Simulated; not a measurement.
# Er2Fe4, r2SCAN: a self-consistent calculation at fixed positions

Program: an electronic-structure code (development build), plane waves with its own PAW datasets. The cell is a known structure type with other elements put in, at an estimated volume. It was generated, and needn't be a real material.

## Input

Lengths are in Å, energies in eV and positions fractional. Keys for the starting density, mixing and convergence are left out.

```yaml
crystal:
  lattice:
    - [0.0, 3.581664, 3.581664]
    - [3.581664, 0.0, 3.581664]
    - [3.581664, 3.581664, 0.0]
  atoms:
    - { symbol: Er, position: [0.0, 0.0, 0.0] }
    - { symbol: Er, position: [0.25, 0.25, 0.25] }
    - { symbol: Fe, position: [0.625, 0.625, 0.625] }
    - { symbol: Fe, position: [0.125, 0.625, 0.625] }
    - { symbol: Fe, position: [0.625, 0.625, 0.125] }
    - { symbol: Fe, position: [0.625, 0.125, 0.625] }
kpoints:
  mp_grid: { grid: [4, 4, 4], shift: [0.0, 0.0, 0.0] }
magnetization:
  spin_polarized: false
scf:
  occupations: { method: tetrahedron }
hamiltonian:
  pseudopotentials: { kind: paw }
  xc: r2scan
basis:
  ecutwfc: 500
```

## Result

- Free energy: -42132.9100 eV per cell, -7022.1517 eV per atom (its zero depends on the PAW datasets)
- Valence electrons: 108
- k-points at the start of the run: 36 (the crystal's symmetry wasn't imposed)
- Spin: not polarised

Electrons near each atom are the smooth valence density's integral over a sphere (radii in Å: Er 1.40, Fe 1.40). The spheres may overlap, only waves up to 11 Å⁻¹ are summed, and the values aren't ionic charges.

| Atom | Electrons |
|---|---|
| Er 1 | 20.17 |
| Er 2 | 20.18 |
| Fe 3 | 15.85 |
| Fe 4 | 15.85 |
| Fe 5 | 15.85 |
| Fe 6 | 15.85 |

Long-wave Fourier components of the smooth valence density, as its integral over the cell times exp(-iG·r), in electrons:

| h k l | d, Å | Re | Im |
|---|---|---|---|
| 0 0 1 | 4.136 | -1.54 | 1.54 |
| 0 1 0 | 4.136 | -1.54 | 1.54 |
| 1 0 0 | 4.136 | -1.54 | 1.54 |
| 1 1 1 | 4.136 | -1.54 | -1.54 |
| 1 2 1 | 2.533 | 25.6 | 0.00 |
| 2 1 1 | 2.533 | 25.6 | 0.00 |
| 0 1 -1 | 2.533 | 25.6 | 0.00 |
| 1 0 -1 | 2.533 | 25.6 | 0.00 |
| 1 1 2 | 2.533 | 25.6 | 0.00 |
| 1 -1 0 | 2.533 | 25.6 | 0.00 |
| 0 1 2 | 2.160 | 23.8 | 23.8 |
| 0 2 1 | 2.160 | 23.8 | 23.8 |
| 1 0 2 | 2.160 | 23.8 | 23.8 |
| 1 1 -1 | 2.160 | 23.8 | -23.8 |

This state isn't known to be the ground state.
